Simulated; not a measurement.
# Be2, a composed functional: a self-consistent calculation at fixed positions

Program: an electronic-structure code (development build), plane waves with its own PAW datasets. The cell matches entry 9012028 of the Crystallography Open Database, at 0.972 times its volume per atom.

## Input

Lengths are in Å, energies in eV and positions fractional. Keys for the starting density, mixing and convergence are left out.

```yaml
crystal:
  lattice:
    - [2.30280139, 0.0, 0.0]
    - [-1.15140069, 1.99428206, 0.0]
    - [0.0, 0.0, 3.58826555]
  atoms:
    - { symbol: Be, position: [0.33333, 0.66667, 0.25] }
    - { symbol: Be, position: [0.66666, 0.33333, 0.75] }
kpoints:
  mp_grid: { grid: [9, 9, 5], shift: [0.0, 0.0, 0.5] }
magnetization:
  spin_polarized: false
scf:
  occupations: { method: fermi_dirac, width: 0.0106 }
  lower_state_search: "off"
hamiltonian:
  pseudopotentials: { kind: paw }
  xc:
    exchange: { pbe: { weight: 1.0, kappa: 0.859, mu: 0.229 } }
    correlation: lyp
basis:
  ecutwfc: 420
```

## Result

- Free energy: -185.7059 eV per cell, -92.8529 eV per atom (its zero depends on the PAW datasets)
- Energy extrapolated to zero smearing: -185.7057 eV per cell
- Valence electrons: 4
- k-points at the start of the run: 36
- Spin: not polarised

Electrons near each atom are the smooth valence density's integral over a sphere (radii in Å: Be 1.31). The spheres may overlap, only waves up to 11 Å⁻¹ are summed, and the values aren't ionic charges.

| Atom | Electrons |
|---|---|
| Be 1 | 2.30 |
| Be 2 | 2.30 |

Long-wave Fourier components of the smooth valence density, as its integral over the cell times exp(-iG·r), in electrons:

| h k l | d, Å | Re | Im |
|---|---|---|---|
| 1 -1 0 | 1.994 | -0.11 | 0.00 |
| 0 1 0 | 1.994 | -0.11 | 0.00 |
| 1 0 0 | 1.994 | -0.11 | 0.00 |
| 0 0 2 | 1.794 | 0.05 | 0.00 |
| 0 1 1 | 1.743 | -0.08 | 0.00 |
| 0 1 -1 | 1.743 | 0.08 | 0.00 |
| 1 0 1 | 1.743 | 0.08 | 0.00 |
| 1 0 -1 | 1.743 | -0.08 | 0.00 |
| 1 -1 1 | 1.743 | -0.08 | 0.00 |
| 1 -1 -1 | 1.743 | 0.08 | 0.00 |
| 0 1 2 | 1.334 | -0.04 | 0.00 |
| 0 1 -2 | 1.334 | -0.04 | 0.00 |
| 1 0 2 | 1.334 | -0.04 | 0.00 |
| 1 0 -2 | 1.334 | -0.04 | 0.00 |

This state isn't known to be the ground state.
